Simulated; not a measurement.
# C2SH6, a composed functional: a self-consistent calculation at fixed positions

Program: an electronic-structure code (development build), plane waves with its own PAW datasets. The system is an isolated atom, molecule or cluster in a periodic box.

## Input

Lengths are in Å, energies in eV and positions fractional. Keys for the starting density, mixing and convergence are left out.

```yaml
crystal:
  lattice:
    - [14.209508, 0.0, 0.0]
    - [0.0, 14.143881, 0.0]
    - [0.0, 0.0, 15.243261]
  atoms:
    - { symbol: C, position: [0.532778299, 0.526954141, 0.571312574] }
    - { symbol: C, position: [0.469795834, 0.525437634, 0.495713981] }
    - { symbol: S, position: [0.462639628, 0.401600213, 0.456681094] }
    - { symbol: H, position: [0.543726023, 0.598399787, 0.593545372] }
    - { symbol: H, position: [0.600254585, 0.498037945, 0.559115156] }
    - { symbol: H, position: [0.506230481, 0.487811456, 0.627364133] }
    - { symbol: H, position: [0.499166513, 0.569092564, 0.447106764] }
    - { symbol: H, position: [0.399745415, 0.548420272, 0.516454631] }
    - { symbol: H, position: [0.460570202, 0.432279659, 0.372635867] }
kpoints:
  mp_grid: { grid: [1, 1, 1], shift: [0, 0, 0] }
magnetization:
  spin_polarized: false
scf:
  occupations: { method: fermi_dirac }
hamiltonian:
  pseudopotentials: { kind: paw }
  xc: { exchange: pbe, correlation: pbe, exx: { coeff: 0.092 } }
basis:
  ecutwfc: 420
```

## Result

- Free energy: -1500.6461 eV per cell, -166.7385 eV per atom (its zero depends on the PAW datasets)
- Valence electrons: 20
- k-points at the start of the run: 1
- Spin: not polarised

Electrons near each atom are the smooth valence density's integral over a sphere (radii in Å: C 1.06, S 1.32, H 0.66). The spheres may overlap, only waves up to 11 Å⁻¹ are summed, and the values aren't ionic charges.

| Atom | Electrons |
|---|---|
| C 1 | 4.80 |
| C 2 | 4.63 |
| S 3 | 5.61 |
| H 4 | 0.90 |
| H 5 | 0.92 |
| H 6 | 0.89 |
| H 7 | 0.93 |
| H 8 | 0.88 |
| H 9 | 0.76 |

Long-wave Fourier components of the smooth valence density, as its integral over the cell times exp(-iG·r), in electrons:

| h k l | d, Å | Re | Im |
|---|---|---|---|
| 0 0 1 | 15.243 | -18.1 | 0.71 |
| 1 0 0 | 14.210 | -18.7 | -1.23 |
| 0 1 0 | 14.144 | -17.8 | -1.41 |
| 1 0 1 | 10.394 | 15.7 | 0.59 |
| 1 0 -1 | 10.394 | 18.1 | 1.90 |
| 0 1 1 | 10.368 | 14.5 | 0.30 |
| 0 1 -1 | 10.368 | 17.7 | 2.23 |
| 1 1 0 | 10.024 | 15.8 | 2.23 |
| 1 -1 0 | 10.024 | 17.5 | -0.36 |
| 1 1 1 | 8.376 | -11.8 | -1.09 |
| 1 1 -1 | 8.376 | -16.9 | -3.16 |
| 1 -1 1 | 8.376 | -16.2 | 0.95 |
| 1 -1 -1 | 8.376 | -15.4 | -0.56 |
| 0 0 2 | 7.622 | 13.2 | -1.02 |

This state isn't known to be the ground state.
